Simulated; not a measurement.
# Ag4Cs4N4, r2SCAN: a self-consistent calculation at fixed positions

Program: an electronic-structure code (development build), plane waves with its own PAW datasets. The cell is a known structure type with other elements put in, then strained and with its atoms displaced. It was generated, and needn't be a real material.

## Input

Lengths are in Å, energies in eV and positions fractional. Keys for the starting density, mixing and convergence are left out.

```yaml
crystal:
  lattice:
    - [-0.079639, -0.05289, 6.09396]
    - [5.131229, -5.122125, 3.024762]
    - [5.243195, 5.154452, -3.157064]
  atoms:
    - { symbol: Ag, position: [0.397182, 0.197625, 0.497698] }
    - { symbol: Ag, position: [0.41018, 0.491202, 0.793429] }
    - { symbol: Ag, position: [0.124179, 0.796487, 0.495369] }
    - { symbol: Ag, position: [0.079303, 0.503413, 0.199438] }
    - { symbol: Cs, position: [0.751217, 0.182498, 0.190914] }
    - { symbol: Cs, position: [0.069594, 0.190448, 0.823091] }
    - { symbol: Cs, position: [0.748102, 0.813969, 0.816928] }
    - { symbol: Cs, position: [0.446636, 0.803699, 0.192965] }
    - { symbol: "N", position: [0.266696, 0.187767, 0.195228] }
    - { symbol: "N", position: [0.537953, 0.180879, 0.781727] }
    - { symbol: "N", position: [0.250438, 0.793188, 0.814249] }
    - { symbol: "N", position: [0.930617, 0.803483, 0.208461] }
kpoints:
  mp_grid: { grid: [4, 3, 3], shift: [0.5, 0.0, 0.0] }
magnetization:
  spin_polarized: false
scf:
  occupations: { method: fermi_dirac, width: 0.068 }
  lower_state_search: "off"
hamiltonian:
  pseudopotentials: { kind: paw }
  xc: r2scan
basis:
  ecutwfc: 500
```

## Result

- Free energy: -54689.3360 eV per cell, -4557.4447 eV per atom (its zero depends on the PAW datasets)
- Energy extrapolated to zero smearing: -54689.2469 eV per cell
- Valence electrons: 132
- k-points at the start of the run: 18
- Spin: not polarised

Electrons near each atom are the smooth valence density's integral over a sphere (radii in Å: Ag 1.40, Cs 1.40, N 1.02). The spheres may overlap, only waves up to 11 Å⁻¹ are summed, and the values aren't ionic charges.

| Atom | Electrons |
|---|---|
| Ag 1 | 18.11 |
| Ag 2 | 18.02 |
| Ag 3 | 18.05 |
| Ag 4 | 18.03 |
| Cs 5 | 6.72 |
| Cs 6 | 6.72 |
| Cs 7 | 6.72 |
| Cs 8 | 6.73 |
| N 9 | 4.53 |
| N 10 | 4.57 |
| N 11 | 4.50 |
| N 12 | 4.58 |

Long-wave Fourier components of the smooth valence density, as its integral over the cell times exp(-iG·r), in electrons:

| h k l | d, Å | Re | Im |
|---|---|---|---|
| 0 0 1 | 7.302 | -7.77 | -1.00 |
| 0 1 0 | 7.259 | -6.70 | 0.13 |
| 1 0 -1 | 5.313 | 0.85 | 41.9 |
| 1 1 -1 | 5.273 | -0.95 | -37.2 |
| 1 1 0 | 5.195 | -1.84 | 33.9 |
| 1 0 0 | 5.194 | -1.93 | -36.6 |
| 0 1 1 | 5.186 | -12.4 | -0.48 |
| 0 1 -1 | 5.111 | -16.0 | 0.59 |
| 1 0 -2 | 3.745 | -1.40 | 3.84 |
| 1 1 -2 | 3.717 | 1.71 | -13.0 |
| 1 -1 -1 | 3.705 | 3.14 | 6.73 |
| 1 2 -1 | 3.665 | -1.44 | -8.34 |
| 1 2 0 | 3.651 | 0.94 | 12.7 |
| 0 0 2 | 3.651 | -19.5 | 0.95 |

This state isn't known to be the ground state.
